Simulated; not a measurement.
# O4F4In3, r2SCAN: a self-consistent calculation at fixed positions

Program: an electronic-structure code (development build), plane waves with its own PAW datasets. The cell is a crystal's, with a point defect. It was generated, and needn't be a real material.

## Input

Lengths are in Å, energies in eV and positions fractional. Keys for the starting density, mixing and convergence are left out.

```yaml
crystal:
  lattice:
    - [-4.21971, 0.019577, 3.552052]
    - [4.215402, 0.004113, 3.546937]
    - [-0.011579, 5.060268, 3.566635]
  atoms:
    - { symbol: O, position: [0.752039, 0.992432, 0.522254] }
    - { symbol: O, position: [0.023861, 0.265401, 0.970553] }
    - { symbol: O, position: [0.256796, 0.016007, 0.484439] }
    - { symbol: O, position: [0.97974, 0.731331, 0.026207] }
    - { symbol: F, position: [0.519126, 0.509777, 0.983558] }
    - { symbol: F, position: [0.009021, 0.521999, 0.494353] }
    - { symbol: F, position: [0.488106, 0.48973, 0.514335] }
    - { symbol: F, position: [0.507863, 0.999864, 0.99404] }
    - { symbol: In, position: [0.677374, 0.329086, 0.252991] }
    - { symbol: In, position: [0.081136, 0.927466, 0.245574] }
    - { symbol: In, position: [0.316047, 0.669563, 0.75494] }
kpoints:
  mp_grid: { grid: [4, 4, 4], shift: [0.5, 0.0, 0.0] }
magnetization:
  spin_polarized: false
scf:
  occupations: { method: fermi_dirac, width: 0.0176 }
  lower_state_search: "off"
hamiltonian:
  pseudopotentials: { kind: paw }
  xc: r2scan
basis:
  ecutwfc: 500
```

## Result

- Free energy: -22342.2266 eV per cell, -2031.1115 eV per atom (its zero depends on the PAW datasets)
- Energy extrapolated to zero smearing: -22342.2202 eV per cell
- Valence electrons: 91
- k-points at the start of the run: 32
- Spin: not polarised

Electrons near each atom are the smooth valence density's integral over a sphere (radii in Å: O 0.95, F 0.96, In 1.40). The spheres may overlap, only waves up to 11 Å⁻¹ are summed, and the values aren't ionic charges.

| Atom | Electrons |
|---|---|
| O 1 | 5.48 |
| O 2 | 5.53 |
| O 3 | 5.51 |
| O 4 | 5.56 |
| F 5 | 6.72 |
| F 6 | 6.65 |
| F 7 | 6.74 |
| F 8 | 6.61 |
| In 9 | 11.48 |
| In 10 | 11.54 |
| In 11 | 11.51 |

Long-wave Fourier components of the smooth valence density, as its integral over the cell times exp(-iG·r), in electrons:

| h k l | d, Å | Re | Im |
|---|---|---|---|
| 0 0 1 | 5.048 | 0.34 | -8.45 |
| 1 0 1 | 4.801 | 10.0 | -8.54 |
| 0 1 1 | 4.787 | -9.88 | -8.68 |
| 0 1 0 | 4.776 | -3.85 | 4.86 |
| 1 0 0 | 4.770 | -1.99 | -4.83 |
| 1 -1 0 | 4.218 | -4.78 | -8.34 |
| 1 1 1 | 3.549 | -2.28 | -10.0 |
| 1 -1 1 | 3.243 | -22.1 | -3.06 |
| 1 -1 -1 | 3.231 | 21.6 | 4.06 |
| 1 1 2 | 2.913 | -19.9 | 0.71 |
| 1 1 0 | 2.894 | 18.9 | 1.08 |
| 1 0 2 | 2.871 | -0.61 | 2.94 |
| 0 1 2 | 2.864 | 0.33 | -3.70 |
| 0 1 -1 | 2.857 | 9.33 | 7.59 |

This state isn't known to be the ground state.
